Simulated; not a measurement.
# Ag4P7, r2SCAN: a self-consistent calculation at fixed positions

Program: an electronic-structure code (development build), plane waves with its own PAW datasets. The cell is a crystal's, with a point defect. It was generated, and needn't be a real material.

## Input

Lengths are in Å, energies in eV and positions fractional. Keys for the starting density, mixing and convergence are left out.

```yaml
crystal:
  lattice:
    - [6.060785, -0.06616, 0.021954]
    - [-0.053836, 5.149902, -0.006895]
    - [3.05397, -0.04282, 6.926099]
  atoms:
    - { symbol: Ag, position: [0.767212, 0.458264, 0.36588] }
    - { symbol: Ag, position: [0.755258, 0.966908, 0.113907] }
    - { symbol: Ag, position: [0.238414, 0.526345, 0.61459] }
    - { symbol: Ag, position: [0.263699, 0.996994, 0.886265] }
    - { symbol: P, position: [0.93673, 0.254506, 0.810958] }
    - { symbol: P, position: [0.428038, 0.237094, 0.298058] }
    - { symbol: P, position: [0.071135, 0.725474, 0.188927] }
    - { symbol: P, position: [0.808864, 0.106265, 0.57689] }
    - { symbol: P, position: [0.656802, 0.619539, 0.91049] }
    - { symbol: P, position: [0.1576, 0.890196, 0.408333] }
    - { symbol: P, position: [0.311224, 0.383177, 0.061466] }
kpoints:
  mp_grid: { grid: [3, 4, 3], shift: [0.0, 0.5, 0.0] }
magnetization:
  spin_polarized: false
scf:
  occupations: { method: gaussian, width: 0.154 }
  lower_state_search: "off"
hamiltonian:
  pseudopotentials: { kind: paw }
  xc: r2scan
total_charge: -1
basis:
  ecutwfc: 500
```

## Result

- Free energy: -35717.5433 eV per cell, -3247.0494 eV per atom (its zero depends on the PAW datasets)
- Energy extrapolated to zero smearing: -35717.5377 eV per cell
- Valence electrons: 112
- k-points at the start of the run: 18
- Spin: not polarised

Electrons near each atom are the smooth valence density's integral over a sphere (radii in Å: Ag 1.40, P 1.39). The spheres may overlap, only waves up to 11 Å⁻¹ are summed, and the values aren't ionic charges.

| Atom | Electrons |
|---|---|
| Ag 1 | 18.30 |
| Ag 2 | 18.29 |
| Ag 3 | 18.21 |
| Ag 4 | 18.13 |
| P 5 | 4.73 |
| P 6 | 4.76 |
| P 7 | 5.16 |
| P 8 | 4.56 |
| P 9 | 4.47 |
| P 10 | 4.86 |
| P 11 | 4.79 |

Long-wave Fourier components of the smooth valence density, as its integral over the cell times exp(-iG·r), in electrons:

| h k l | d, Å | Re | Im |
|---|---|---|---|
| 0 0 1 | 6.915 | 3.65 | -5.06 |
| 1 0 1 | 5.565 | 29.4 | 1.29 |
| 1 0 0 | 5.536 | 5.45 | -1.60 |
| 0 1 0 | 5.149 | 0.33 | -1.28 |
| 0 1 -1 | 4.135 | 35.7 | 3.25 |
| 0 1 1 | 4.125 | 35.5 | 4.98 |
| 1 -1 1 | 3.819 | 2.50 | -2.46 |
| 1 -1 0 | 3.805 | -4.51 | -1.44 |
| 1 1 1 | 3.741 | -2.70 | -1.17 |
| 1 1 0 | 3.736 | 3.64 | 2.58 |
| 1 0 2 | 3.681 | -2.11 | -5.33 |
| 1 0 -1 | 3.657 | -35.5 | 0.99 |
| 0 0 2 | 3.458 | 3.75 | 1.92 |
| 2 0 1 | 3.030 | 0.47 | 1.40 |

This state isn't known to be the ground state.
